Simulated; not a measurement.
# Na2Pd4, PBE: a self-consistent calculation at fixed positions

Program: an electronic-structure code (development build), plane waves with its own PAW datasets. The cell is a known structure type with other elements put in, then strained and with its atoms displaced. It was generated, and needn't be a real material.

## Input

Lengths are in Å, energies in eV and positions fractional. Keys for the starting density, mixing and convergence are left out.

```yaml
crystal:
  lattice:
    - [0.004194, 3.729745, 3.681541]
    - [3.830629, 0.016315, 3.66942]
    - [3.948085, 3.83508, -0.101141]
  atoms:
    - { symbol: Na, position: [0.984921, 0.988274, 0.031247] }
    - { symbol: Na, position: [0.28678, 0.227464, 0.241403] }
    - { symbol: Pd, position: [0.628475, 0.598374, 0.622257], spin: 1, spin_axis: [1.0, 0.0, 0.0] }
    - { symbol: Pd, position: [0.161446, 0.595207, 0.601068], spin: 1, spin_axis: [-0.5, 0.86602, 0.0] }
    - { symbol: Pd, position: [0.586215, 0.622313, 0.177629], spin: 1, spin_axis: [-0.49999, -0.86603, 0.0] }
    - { symbol: Pd, position: [0.654786, 0.14642, 0.583189], spin: 1, spin_axis: [1.0, 1.0e-05, 0.0] }
kpoints:
  mp_grid: { grid: [4, 4, 4], shift: [0.0, 0.5, 0.5] }
magnetization:
  noncollinear: true
  spin_orbit: false
scf:
  occupations: { method: gaussian, width: 0.0112 }
hamiltonian:
  pseudopotentials: { kind: paw }
  xc: pbe
basis:
  ecutwfc: 420
```

## Result

- Free energy: -30863.5411 eV per cell, -5143.9235 eV per atom (its zero depends on the PAW datasets)
- Energy extrapolated to zero smearing: -30863.5410 eV per cell
- Valence electrons: 90
- k-points at the start of the run: 32
- Spin: spinor wavefunctions
- Total spin moment of the cell: about (0.6, -0.1, 0.0) μB

Electrons near each atom are the smooth valence density's integral over a sphere (radii in Å: Na 1.40, Pd 1.40). The spheres may overlap, only waves up to 11 Å⁻¹ are summed, and the values aren't ionic charges. The spin moments are the program's own, under a smooth weight round each atom that overlaps its neighbours', so an atom can show some of a neighbour's spin and they needn't add up to the total.

| Atom | Electrons | Spin moment (x, y, z), μB |
|---|---|---|
| Na 1 | 8.34 | 0.00, 0.00, 0.00 |
| Na 2 | 8.37 | 0.00, 0.00, 0.00 |
| Pd 3 | 17.40 | 0.12, -0.01, 0.00 |
| Pd 4 | 17.47 | 0.12, -0.01, 0.00 |
| Pd 5 | 17.52 | 0.14, -0.01, 0.00 |
| Pd 6 | 17.45 | 0.13, -0.01, 0.00 |

Long-wave Fourier components of the smooth valence density, as its integral over the cell times exp(-iG·r), in electrons:

| h k l | d, Å | Re | Im |
|---|---|---|---|
| 0 0 1 | 4.505 | -20.8 | 3.94 |
| 1 1 1 | 4.347 | -14.5 | -11.3 |
| 1 0 0 | 4.342 | -17.1 | 10.9 |
| 0 1 0 | 4.327 | -16.7 | 8.13 |
| 0 1 1 | 3.885 | 9.65 | -2.09 |
| 1 0 1 | 3.772 | 3.30 | 0.48 |
| 1 1 0 | 3.724 | 10.2 | 1.74 |
| 1 1 2 | 2.749 | 13.0 | 5.93 |
| 1 0 -1 | 2.728 | 13.6 | -6.89 |
| 0 1 -1 | 2.681 | 13.6 | 4.66 |
| 1 -1 0 | 2.665 | 12.6 | 3.00 |
| 1 2 1 | 2.650 | 12.7 | 2.06 |
| 2 1 1 | 2.620 | 11.9 | -2.16 |
| 0 1 2 | 2.373 | 17.6 | 13.2 |

This state isn't known to be the ground state.
